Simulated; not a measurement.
# NbCrF6, PBE: a self-consistent calculation at fixed positions

Program: an electronic-structure code (development build), plane waves with its own PAW datasets. The cell is strained, with displaced atoms. It was generated, and needn't be a real material.

## Input

Lengths are in Å, energies in eV and positions fractional. Keys for the starting density, mixing and convergence are left out.

```yaml
crystal:
  lattice:
    - [0.017347, 5.581418, -0.010023]
    - [5.573843, 0.017347, 0.022704]
    - [2.778275, 2.807028, -4.274015]
  atoms:
    - { symbol: Nb, position: [0.012254, 0.001748, 0.998524], spin: 1.0 }
    - { symbol: Cr, position: [0.490507, 0.48594, 0.012568], spin: -3.0 }
    - { symbol: F, position: [0.249974, 0.233267, 0.003063] }
    - { symbol: F, position: [0.251799, 0.76227, 0.989881] }
    - { symbol: F, position: [0.762028, 0.756672, 0.999516] }
    - { symbol: F, position: [0.752589, 0.243228, 0.99942] }
    - { symbol: F, position: [0.206418, 0.198617, 0.575401] }
    - { symbol: F, position: [0.787803, 0.787393, 0.431753] }
kpoints:
  mp_grid: { grid: [4, 4, 4], shift: [0.5, 0.0, 0.5] }
magnetization:
  spin_polarized: true
scf:
  occupations: { method: fermi_dirac }
hamiltonian:
  pseudopotentials: { kind: paw }
  xc: pbe
basis:
  ecutwfc: 420
```

## Result

- Free energy: -12784.4014 eV per cell, -1598.0502 eV per atom (its zero depends on the PAW datasets)
- Energy extrapolated to zero smearing: -12784.3450 eV per cell
- Valence electrons: 69
- k-points at the start of the run: 32
- Spin: collinear
- Total spin moment of the cell: about -3.5 μB

Electrons near each atom are the smooth valence density's integral over a sphere (radii in Å: Nb 1.40, Cr 1.40, F 0.96). The spheres may overlap, only waves up to 11 Å⁻¹ are summed, and the values aren't ionic charges. The spin moments are the program's own, from other spheres that don't overlap.

| Atom | Electrons | Spin moment, μB |
|---|---|---|
| Nb 1 | 12.71 | 0.26 |
| Cr 2 | 13.25 | -3.15 |
| F 3 | 6.81 | 0.01 |
| F 4 | 6.80 | 0.01 |
| F 5 | 6.76 | 0.01 |
| F 6 | 6.78 | 0.00 |
| F 7 | 6.80 | -0.02 |
| F 8 | 6.77 | -0.02 |

Long-wave Fourier components of the smooth valence density, as its integral over the cell times exp(-iG·r), in electrons:

| h k l | d, Å | Re | Im |
|---|---|---|---|
| 0 1 0 | 4.688 | 3.13 | -0.90 |
| 1 0 1 | 4.683 | 1.09 | -0.38 |
| 1 0 0 | 4.668 | 1.60 | -1.27 |
| 0 1 1 | 4.654 | 1.22 | -0.05 |
| 0 0 1 | 4.280 | 33.6 | -0.22 |
| 1 1 1 | 3.956 | 31.3 | 0.78 |
| 1 -1 0 | 3.932 | 31.2 | -2.07 |
| 1 1 0 | 2.910 | 6.31 | -0.05 |
| 1 -1 1 | 2.908 | 6.02 | -2.14 |
| 1 1 2 | 2.901 | 5.62 | -0.08 |
| 1 -1 -1 | 2.884 | 5.75 | -0.32 |
| 2 0 1 | 2.791 | 4.59 | 0.43 |
| 0 2 1 | 2.787 | 4.64 | 0.93 |
| 0 1 -1 | 2.548 | -7.58 | -1.98 |

This state isn't known to be the ground state.
